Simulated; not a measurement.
# DyOs2Si2, LDA: a self-consistent calculation at fixed positions

Program: an electronic-structure code (development build), plane waves with its own PAW datasets. The cell is a known structure type with other elements put in, then strained and with its atoms displaced. It was generated, and needn't be a real material.

## Input

Lengths are in Å, energies in eV and positions fractional. Keys for the starting density, mixing and convergence are left out.

```yaml
crystal:
  lattice:
    - [0.024265, 4.243931, -0.049712]
    - [4.085318, 0.024265, 0.033049]
    - [2.01719, 2.190656, -4.669561]
  atoms:
    - { symbol: Dy, position: [0.02401, 0.006627, 0.007463] }
    - { symbol: Os, position: [0.758251, 0.321162, 0.434094] }
    - { symbol: Os, position: [0.283099, 0.745141, 0.514976] }
    - { symbol: Si, position: [0.384688, 0.459279, 0.275398] }
    - { symbol: Si, position: [0.668271, 0.602602, 0.741924] }
kpoints:
  mp_grid: { grid: [5, 5, 4], shift: [0.5, 0.0, 0.5] }
magnetization:
  spin_polarized: false
scf:
  occupations: { method: cold, width: 0.2314 }
  lower_state_search: "off"
hamiltonian:
  pseudopotentials: { kind: paw }
  xc: lda
basis:
  ecutwfc: 420
```

## Result

- Free energy: -33841.5354 eV per cell, -6768.3071 eV per atom (its zero depends on the PAW datasets)
- Energy extrapolated to zero smearing: -33841.4665 eV per cell
- Valence electrons: 60
- k-points at the start of the run: 50
- Spin: not polarised

Electrons near each atom are the smooth valence density's integral over a sphere (radii in Å: Dy 1.40, Os 1.40, Si 1.40). The spheres may overlap, only waves up to 11 Å⁻¹ are summed, and the values aren't ionic charges.

| Atom | Electrons |
|---|---|
| Dy 1 | 18.04 |
| Os 2 | 15.40 |
| Os 3 | 15.47 |
| Si 4 | 5.19 |
| Si 5 | 4.02 |

Long-wave Fourier components of the smooth valence density, as its integral over the cell times exp(-iG·r), in electrons:

| h k l | d, Å | Re | Im |
|---|---|---|---|
| 0 0 1 | 4.660 | -8.43 | -4.65 |
| 1 0 1 | 3.897 | 19.4 | -2.06 |
| 1 0 0 | 3.827 | 10.5 | -1.62 |
| 0 1 0 | 3.764 | 6.14 | 1.15 |
| 0 1 1 | 3.719 | 13.0 | -0.96 |
| 1 1 1 | 2.960 | -3.73 | -0.69 |
| 1 -1 0 | 2.925 | -2.64 | -2.63 |
| 1 0 2 | 2.536 | 3.59 | -4.58 |
| 1 -1 1 | 2.510 | 23.2 | 1.19 |
| 1 1 2 | 2.504 | 23.8 | -3.01 |
| 1 1 0 | 2.493 | 24.6 | -6.91 |
| 0 1 -1 | 2.492 | 18.0 | -2.58 |
| 1 0 -1 | 2.478 | 9.34 | -0.56 |
| 0 1 2 | 2.453 | 15.3 | -1.37 |

This state isn't known to be the ground state.
